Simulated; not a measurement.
# Re2Ga2Si2, a composed functional: a self-consistent calculation at fixed positions

Program: an electronic-structure code (development build), plane waves with its own PAW datasets. The cell is strained, with displaced atoms. It was generated, and needn't be a real material.

## Input

Lengths are in Å, energies in eV and positions fractional. Keys for the starting density, mixing and convergence are left out.

```yaml
crystal:
  lattice:
    - [3.262012, 0.095018, 0.003244]
    - [0.095018, 3.170727, 0.086302]
    - [0.008178, 0.217605, 7.863743]
  atoms:
    - { symbol: Re, position: [0.705346, 0.789842, 0.725435], spin: 2.0 }
    - { symbol: Re, position: [0.264766, 0.267495, 0.280117], spin: 2.0 }
    - { symbol: Ga, position: [0.276875, 0.237628, 0.898536] }
    - { symbol: Ga, position: [0.732923, 0.729985, 0.091919] }
    - { symbol: Si, position: [0.750009, 0.710465, 0.419497] }
    - { symbol: Si, position: [0.216384, 0.248038, 0.57105] }
kpoints:
  mp_grid: { grid: [3, 3, 1], shift: [0, 0, 0] }
magnetization:
  spin_polarized: true
scf:
  occupations: { method: gaussian, width: 0.1889 }
hamiltonian:
  pseudopotentials: { kind: paw }
  xc: { preset: r2scan0, exx: 0.395 }
basis:
  ecutwfc: 500
```

## Result

The hybrid ran on the mesh above. Its free energy and density were then corrected to a 6×6×3 mesh, by adding the change that an r2SCAN run showed between the two meshes.

- Free energy: -30605.2818 eV per cell, -5100.8803 eV per atom (its zero depends on the PAW datasets)
- Valence electrons: 64
- k-points at the start of the run: 5
- Spin: collinear, with every site's spin moment under 0.01 μB

Electrons near each atom are the smooth valence density's integral over a sphere (radii in Å: Re 1.40, Ga 1.40, Si 1.40). The spheres may overlap, only waves up to 11 Å⁻¹ are summed, and the values aren't ionic charges.

| Atom | Electrons |
|---|---|
| Re 1 | 14.04 |
| Re 2 | 14.11 |
| Ga 3 | 12.46 |
| Ga 4 | 12.35 |
| Si 5 | 4.23 |
| Si 6 | 4.27 |

Long-wave Fourier components of the smooth valence density, as its integral over the cell times exp(-iG·r), in electrons:

| h k l | d, Å | Re | Im |
|---|---|---|---|
| 0 0 1 | 7.855 | 9.39 | 0.52 |
| 0 0 2 | 3.928 | -10.2 | 1.27 |
| 1 0 0 | 3.258 | -5.74 | -0.22 |
| 0 1 0 | 3.163 | 0.48 | -0.31 |
| 1 0 -1 | 3.010 | 3.05 | 2.55 |
| 1 0 1 | 3.009 | -6.54 | -1.11 |
| 0 1 1 | 2.991 | -5.05 | 4.84 |
| 0 1 -1 | 2.880 | 4.01 | -3.38 |
| 0 0 3 | 2.618 | 2.56 | -0.78 |
| 0 1 2 | 2.532 | 17.7 | 1.47 |
| 1 0 -2 | 2.508 | -17.1 | 1.23 |
| 1 0 2 | 2.507 | 20.3 | 0.67 |
| 0 1 -2 | 2.400 | -19.4 | 0.17 |
| 1 1 0 | 2.339 | -27.9 | -0.25 |

This state isn't known to be the ground state.
